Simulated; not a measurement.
# SeYb, PBE: a self-consistent calculation at fixed positions

Program: an electronic-structure code (development build), plane waves with its own PAW datasets. The cell is a known structure type with other elements put in, at an estimated volume. It was generated, and needn't be a real material.

## Input

Lengths are in Å, energies in eV and positions fractional. Keys for the starting density, mixing and convergence are left out.

```yaml
crystal:
  lattice:
    - [0.0, 2.860744, 2.860744]
    - [2.860744, 0.0, 2.860744]
    - [2.860744, 2.860744, 0.0]
  atoms:
    - { symbol: Se, position: [0.5, 0.5, 0.5] }
    - { symbol: Yb, position: [0.0, 0.0, 0.0] }
kpoints:
  mp_grid: { grid: [5, 5, 5], shift: [0.0, 0.0, 0.0] }
magnetization:
  spin_polarized: false
scf:
  occupations: { method: gaussian, width: 0.0144 }
  lower_state_search: "off"
hamiltonian:
  pseudopotentials: { kind: paw }
  xc: pbe
basis:
  ecutwfc: 420
```

## Result

- Free energy: -19267.9215 eV per cell, -9633.9607 eV per atom (its zero depends on the PAW datasets)
- Energy extrapolated to zero smearing: -19267.9211 eV per cell
- Valence electrons: 40
- k-points at the start of the run: 10
- Spin: not polarised

Electrons near each atom are the smooth valence density's integral over a sphere (radii in Å: Se 1.40, Yb 1.40). The spheres may overlap, only waves up to 11 Å⁻¹ are summed, and the values aren't ionic charges.

| Atom | Electrons |
|---|---|
| Se 1 | 15.25 |
| Yb 2 | 22.09 |

Long-wave Fourier components of the smooth valence density, as its integral over the cell times exp(-iG·r), in electrons:

| h k l | d, Å | Re | Im |
|---|---|---|---|
| 0 0 1 | 3.303 | 5.76 | 0.00 |
| 0 1 0 | 3.303 | 5.76 | 0.00 |
| 1 0 0 | 3.303 | 5.76 | 0.00 |
| 1 1 1 | 3.303 | 5.76 | 0.00 |
| 0 1 1 | 2.861 | 26.6 | 0.00 |
| 1 0 1 | 2.861 | 26.6 | 0.00 |
| 1 1 0 | 2.861 | 26.6 | 0.00 |
| 1 2 1 | 2.023 | 19.9 | 0.00 |
| 2 1 1 | 2.023 | 19.9 | 0.00 |
| 0 1 -1 | 2.023 | 19.9 | 0.00 |
| 1 0 -1 | 2.023 | 19.9 | 0.00 |
| 1 1 2 | 2.023 | 19.9 | 0.00 |
| 1 -1 0 | 2.023 | 19.9 | 0.00 |
| 0 1 2 | 1.725 | 3.39 | 0.00 |

This state isn't known to be the ground state.
